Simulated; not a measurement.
# Ba2Ti2O6, PBE +U: a self-consistent calculation at fixed positions

Program: an electronic-structure code (development build), plane waves with its own PAW datasets. The cell matches entry 9015236 of the Crystallography Open Database, at 1.040 times its volume per atom.

## Input

Lengths are in Å, energies in eV and positions fractional. Keys for the starting density, mixing and convergence are left out.

```yaml
crystal:
  lattice:
    - [4.06697016, 4.05583741, 0.0]
    - [4.04474517, -4.05583741, 0.0]
    - [0.01111249, 0.0110821, 4.05582728]
  atoms:
    - { symbol: Ba, position: [0.0, 0.0, 0.0] }
    - { symbol: Ba, position: [0.5, 0.5, 0.0] }
    - { symbol: Ti, position: [0.4853, 0.0, 0.4853] }
    - { symbol: Ti, position: [0.9853, 0.5, 0.4853] }
    - { symbol: O, position: [0.0088, 0.5, 0.0185] }
    - { symbol: O, position: [0.5088, 0.0, 0.0185] }
    - { symbol: O, position: [0.26365, 0.75485, 0.5088] }
    - { symbol: O, position: [0.76365, 0.25485, 0.5088] }
    - { symbol: O, position: [0.26365, 0.24515, 0.5088] }
    - { symbol: O, position: [0.76365, 0.74515, 0.5088] }
kpoints:
  mp_grid: { grid: [3, 3, 5], shift: [0.0, 0.0, 0.5] }
magnetization:
  spin_polarized: true
scf:
  occupations: { method: fermi_dirac }
hamiltonian:
  pseudopotentials: { kind: paw }
  xc: pbe
  hubbard:
    projectors: all-electron-ortho-atomic
    sites: [{ species: Ti, l: d, u_eff: 2.52 }]
basis:
  ecutwfc: 420
```

## Result

- Free energy: -20314.7779 eV per cell, -2031.4778 eV per atom (its zero depends on the PAW datasets)
- Energy extrapolated to zero smearing: -20314.7779 eV per cell
- Valence electrons: 80
- k-points at the start of the run: 16
- Spin: collinear, with every site's spin moment under 0.01 μB

Electrons near each atom are the smooth valence density's integral over a sphere (radii in Å: Ba 1.40, Ti 1.40, O 0.95). The spheres may overlap, only waves up to 11 Å⁻¹ are summed, and the values aren't ionic charges.

| Atom | Electrons |
|---|---|
| Ba 1 | 7.42 |
| Ba 2 | 7.42 |
| Ti 3 | 11.68 |
| Ti 4 | 11.68 |
| O 5 | 5.70 |
| O 6 | 5.70 |
| O 7 | 5.70 |
| O 8 | 5.70 |
| O 9 | 5.70 |
| O 10 | 5.70 |

Long-wave Fourier components of the smooth valence density, as its integral over the cell times exp(-iG·r), in electrons:

| h k l | d, Å | Re | Im |
|---|---|---|---|
| 0 0 1 | 4.056 | -17.0 | -1.70 |
| 1 1 0 | 4.056 | -17.0 | -1.70 |
| 1 -1 0 | 4.056 | -17.0 | -1.70 |
| 1 1 1 | 2.872 | 11.2 | 4.67 |
| 1 -1 1 | 2.872 | 11.2 | 4.67 |
| 2 0 0 | 2.872 | 11.2 | 4.67 |
| 1 1 -1 | 2.864 | 11.2 | 0.00 |
| 1 -1 -1 | 2.864 | 11.2 | 0.00 |
| 0 2 0 | 2.864 | 11.2 | 0.00 |
| 2 0 1 | 2.348 | 14.4 | -8.28 |
| 2 0 -1 | 2.340 | 14.4 | -2.77 |
| 0 2 1 | 2.340 | 14.4 | -2.77 |
| 0 2 -1 | 2.340 | 14.4 | 2.77 |
| 0 0 2 | 2.028 | 29.9 | -1.07 |

This state isn't known to be the ground state.
